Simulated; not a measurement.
# Be4Sb4Zn4, PBEsol with spin-orbit coupling: a self-consistent calculation at fixed positions

Program: an electronic-structure code (development build), plane waves with its own PAW datasets. The cell is a known structure type with other elements put in, at an estimated volume. It was generated, and needn't be a real material.

## Input

Lengths are in Å, energies in eV and positions fractional. Keys for the starting density, mixing and convergence are left out.

```yaml
crystal:
  lattice:
    - [6.853191, 0.0, 0.0]
    - [0.0, 4.10246, 0.0]
    - [0.0, 0.0, 7.484242]
  atoms:
    - { symbol: Be, position: [0.0177, 0.25, 0.6959] }
    - { symbol: Be, position: [0.4823, 0.75, 0.1959] }
    - { symbol: Be, position: [0.5177, 0.25, 0.8041] }
    - { symbol: Be, position: [0.9823, 0.75, 0.3041] }
    - { symbol: Sb, position: [0.2595, 0.25, 0.3905] }
    - { symbol: Sb, position: [0.2405, 0.75, 0.8905] }
    - { symbol: Sb, position: [0.7595, 0.25, 0.1095] }
    - { symbol: Sb, position: [0.7405, 0.75, 0.6095] }
    - { symbol: Zn, position: [0.1454, 0.25, 0.0647] }
    - { symbol: Zn, position: [0.3546, 0.75, 0.5647] }
    - { symbol: Zn, position: [0.6454, 0.25, 0.4353] }
    - { symbol: Zn, position: [0.8546, 0.75, 0.9353] }
kpoints:
  mp_grid: { grid: [3, 5, 3], shift: [0.5, 0.5, 0.5] }
magnetization:
  noncollinear: true
  spin_orbit: true
scf:
  occupations: { method: fermi_dirac }
hamiltonian:
  pseudopotentials: { kind: paw_fr }
  xc: pbesol
basis:
  ecutwfc: 420
```

## Result

- Free energy: -39119.0649 eV per cell, -3259.9221 eV per atom (its zero depends on the PAW datasets)
- Energy extrapolated to zero smearing: -39118.9822 eV per cell
- Valence electrons: 116
- k-points at the start of the run: 12
- Spin: spinor wavefunctions, with every site's spin moment under 0.01 μB

Electrons near each atom are the smooth valence density's integral over a sphere (radii in Å: Be 1.31, Sb 1.40, Zn 1.40). The spheres may overlap, only waves up to 11 Å⁻¹ are summed, and the values aren't ionic charges.

| Atom | Electrons |
|---|---|
| Be 1 | 1.35 |
| Be 2 | 1.35 |
| Be 3 | 1.35 |
| Be 4 | 1.35 |
| Sb 5 | 13.37 |
| Sb 6 | 13.37 |
| Sb 7 | 13.37 |
| Sb 8 | 13.37 |
| Zn 9 | 11.53 |
| Zn 10 | 11.53 |
| Zn 11 | 11.53 |
| Zn 12 | 11.53 |

Long-wave Fourier components of the smooth valence density, as its integral over the cell times exp(-iG·r), in electrons:

| h k l | d, Å | Re | Im |
|---|---|---|---|
| 1 0 1 | 5.054 | 23.9 | 0.00 |
| 1 0 -1 | 5.054 | 23.9 | 0.00 |
| 0 0 2 | 3.742 | 31.3 | 0.00 |
| 0 1 1 | 3.598 | -37.6 | 0.00 |
| 0 1 -1 | 3.598 | 37.6 | 0.00 |
| 2 0 0 | 3.427 | -45.6 | 0.00 |
| 1 0 2 | 3.284 | 16.9 | 0.00 |
| 1 0 -2 | 3.284 | -16.9 | 0.00 |
| 1 1 1 | 3.185 | 3.53 | 0.00 |
| 1 1 -1 | 3.185 | 3.53 | 0.00 |
| 1 -1 1 | 3.185 | -3.53 | 0.00 |
| 1 -1 -1 | 3.185 | -3.53 | 0.00 |
| 2 0 1 | 3.116 | -10.0 | 0.00 |
| 2 0 -1 | 3.116 | 10.0 | 0.00 |

This state isn't known to be the ground state.
